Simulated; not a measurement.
# Si4Tb2Ir4, r2SCAN +U: a self-consistent calculation at fixed positions

Program: an electronic-structure code (development build), plane waves with its own PAW datasets. The cell is a known structure type with other elements put in, at an estimated volume. It was generated, and needn't be a real material.

## Input

Lengths are in Å, energies in eV and positions fractional. Keys for the starting density, mixing and convergence are left out.

```yaml
crystal:
  lattice:
    - [2.07409758, 6.22229274, -4.85640934]
    - [4.14819516, 0.0, 0.0]
    - [-2.07409758, 2.07409758, 4.85640934]
  atoms:
    - { symbol: Si, position: [0.3125, 0.375, 0.0625] }
    - { symbol: Si, position: [0.8125, 0.375, 0.5625] }
    - { symbol: Si, position: [0.1875, 0.625, 0.4375] }
    - { symbol: Si, position: [0.6875, 0.625, 0.9375] }
    - { symbol: Tb, position: [0.0, 0.0, 0.0], spin: 6.0 }
    - { symbol: Tb, position: [0.5, 0.0, 0.5], spin: -6.0 }
    - { symbol: Ir, position: [0.125, 0.25, 0.625], spin: 1.0 }
    - { symbol: Ir, position: [0.625, 0.25, 0.125], spin: -1.0 }
    - { symbol: Ir, position: [0.375, 0.75, 0.875], spin: 1.0 }
    - { symbol: Ir, position: [0.875, 0.75, 0.375], spin: -1.0 }
kpoints:
  mp_grid: { grid: [3, 5, 4], shift: [0.5, 0.0, 0.5] }
magnetization:
  spin_polarized: true
scf:
  occupations: { method: fermi_dirac }
hamiltonian:
  pseudopotentials: { kind: paw }
  xc: r2scan
  hubbard:
    projectors: all-electron-ortho-atomic
    sites: [{ species: Tb, l: f, u_eff: 5.47 }]
basis:
  ecutwfc: 500
```

## Result

- Free energy: -70276.0861 eV per cell, -7027.6086 eV per atom (its zero depends on the PAW datasets)
- Energy extrapolated to zero smearing: -70276.0314 eV per cell
- Valence electrons: 122
- k-points at the start of the run: 30
- Spin: collinear
- Total spin moment of the cell: about 0.0 μB

Electrons near each atom are the smooth valence density's integral over a sphere (radii in Å: Si 1.40, Tb 1.40, Ir 1.40). The spheres may overlap, only waves up to 11 Å⁻¹ are summed, and the values aren't ionic charges. The spin moments are the program's own, from other spheres that don't overlap.

| Atom | Electrons | Spin moment, μB |
|---|---|---|
| Si 1 | 4.04 | 0.00 |
| Si 2 | 4.04 | 0.00 |
| Si 3 | 4.04 | 0.00 |
| Si 4 | 4.04 | 0.00 |
| Tb 5 | 16.67 | 6.11 |
| Tb 6 | 16.67 | -6.11 |
| Ir 7 | 16.29 | -0.01 |
| Ir 8 | 16.29 | 0.01 |
| Ir 9 | 16.29 | 0.01 |
| Ir 10 | 16.29 | -0.01 |

Long-wave Fourier components of the smooth valence density, as its integral over the cell times exp(-iG·r), in electrons:

| h k l | d, Å | Re | Im |
|---|---|---|---|
| 1 0 -1 | 4.856 | -24.5 | 0.00 |
| 1 0 1 | 3.815 | 21.8 | 0.00 |
| 2 0 0 | 3.815 | 21.8 | 0.00 |
| 0 1 0 | 3.815 | 21.8 | 0.00 |
| 1 1 -1 | 3.815 | 21.8 | 0.00 |
| 1 -1 1 | 2.933 | -12.7 | 0.00 |
| 2 1 0 | 2.933 | -12.7 | 0.00 |
| 0 0 2 | 2.552 | 21.5 | 0.00 |
| 1 -1 -1 | 2.552 | 21.6 | 0.00 |
| 2 1 -2 | 2.552 | 21.6 | 0.00 |
| 3 0 -1 | 2.552 | 21.5 | 0.00 |
| 1 1 1 | 2.511 | 52.0 | 0.00 |
| 2 -1 0 | 2.511 | 52.0 | 0.00 |
| 0 1 -2 | 2.511 | 52.0 | 0.00 |

This state isn't known to be the ground state. An open f shell has many self-consistent states, and a run often ends in a higher one.
